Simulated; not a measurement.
# O6Ba2B2Ca, a composed functional: a self-consistent calculation at fixed positions

Program: an electronic-structure code (development build), plane waves with its own PAW datasets. The cell is disordered. It was generated, and needn't be a real material.

## Input

Lengths are in Å, energies in eV and positions fractional. Keys for the starting density, mixing and convergence are left out.

```yaml
crystal:
  lattice:
    - [6.538597, 0.010293, 1.42972]
    - [-0.158864, 5.351271, 1.393551]
    - [-0.34726, 0.605458, 4.941504]
  atoms:
    - { symbol: O, position: [0.512249, 0.464449, 0.159117] }
    - { symbol: O, position: [0.837252, 0.188143, 0.402402] }
    - { symbol: Ba, position: [0.070464, 0.501092, 0.532966] }
    - { symbol: Ba, position: [0.354489, 0.96222, 0.885212] }
    - { symbol: O, position: [0.666479, 0.538862, 0.610685] }
    - { symbol: O, position: [0.468773, 0.772059, 0.464858] }
    - { symbol: O, position: [0.231669, 0.981211, 0.398547] }
    - { symbol: O, position: [0.388225, 0.50835, 0.803898] }
    - { symbol: B, position: [0.730315, 0.842551, 0.661902] }
    - { symbol: B, position: [0.002667, 0.962959, 0.646989] }
    - { symbol: Ca, position: [0.789969, 0.937091, 0.114144] }
kpoints:
  mp_grid: { grid: [3, 4, 4], shift: [0.0, 0.0, 0.0] }
magnetization:
  spin_polarized: false
scf:
  occupations: { method: fermi_dirac }
  lower_state_search: "off"
hamiltonian:
  pseudopotentials: { kind: paw }
  xc: { exchange: r2scan, correlation: pbe }
basis:
  ecutwfc: 500
```

## Result

- Free energy: -17461.0067 eV per cell, -1587.3642 eV per atom (its zero depends on the PAW datasets)
- Energy extrapolated to zero smearing: -17460.9514 eV per cell
- Valence electrons: 72
- k-points at the start of the run: 26
- Spin: not polarised

Electrons near each atom are the smooth valence density's integral over a sphere (radii in Å: O 0.95, Ba 1.40, B 1.15, Ca 1.40). The spheres may overlap, only waves up to 11 Å⁻¹ are summed, and the values aren't ionic charges.

| Atom | Electrons |
|---|---|
| O 1 | 5.32 |
| O 2 | 5.55 |
| Ba 3 | 7.44 |
| Ba 4 | 7.47 |
| O 5 | 5.46 |
| O 6 | 5.41 |
| O 7 | 5.58 |
| O 8 | 5.41 |
| B 9 | 2.51 |
| B 10 | 2.71 |
| Ca 11 | 8.53 |

Long-wave Fourier components of the smooth valence density, as the integral over the cell of the density times exp(-iG·r), in electrons:

| h k l | d, Å | Re | Im |
|---|---|---|---|
| 1 0 0 | 6.621 | -8.34 | 1.06 |
| 0 1 0 | 5.140 | 2.65 | 8.21 |
| 0 0 1 | 4.590 | -11.3 | 0.30 |
| 0 1 1 | 4.302 | 1.39 | -8.40 |
| 1 -1 0 | 4.116 | 6.14 | 7.11 |
| 1 0 1 | 4.056 | -0.88 | -2.15 |
| 1 1 0 | 4.006 | 9.54 | -6.47 |
| 1 1 1 | 3.806 | 1.70 | 8.48 |
| 1 0 -1 | 3.542 | -11.1 | 2.65 |
| 1 -1 -1 | 3.437 | 5.38 | -1.29 |
| 2 0 0 | 3.311 | -3.26 | 8.12 |
| 0 1 -1 | 2.929 | 5.86 | 6.22 |
| 2 0 1 | 2.890 | -0.57 | 8.27 |
| 2 -1 0 | 2.819 | -14.3 | 6.94 |

This state isn't known to be the ground state.
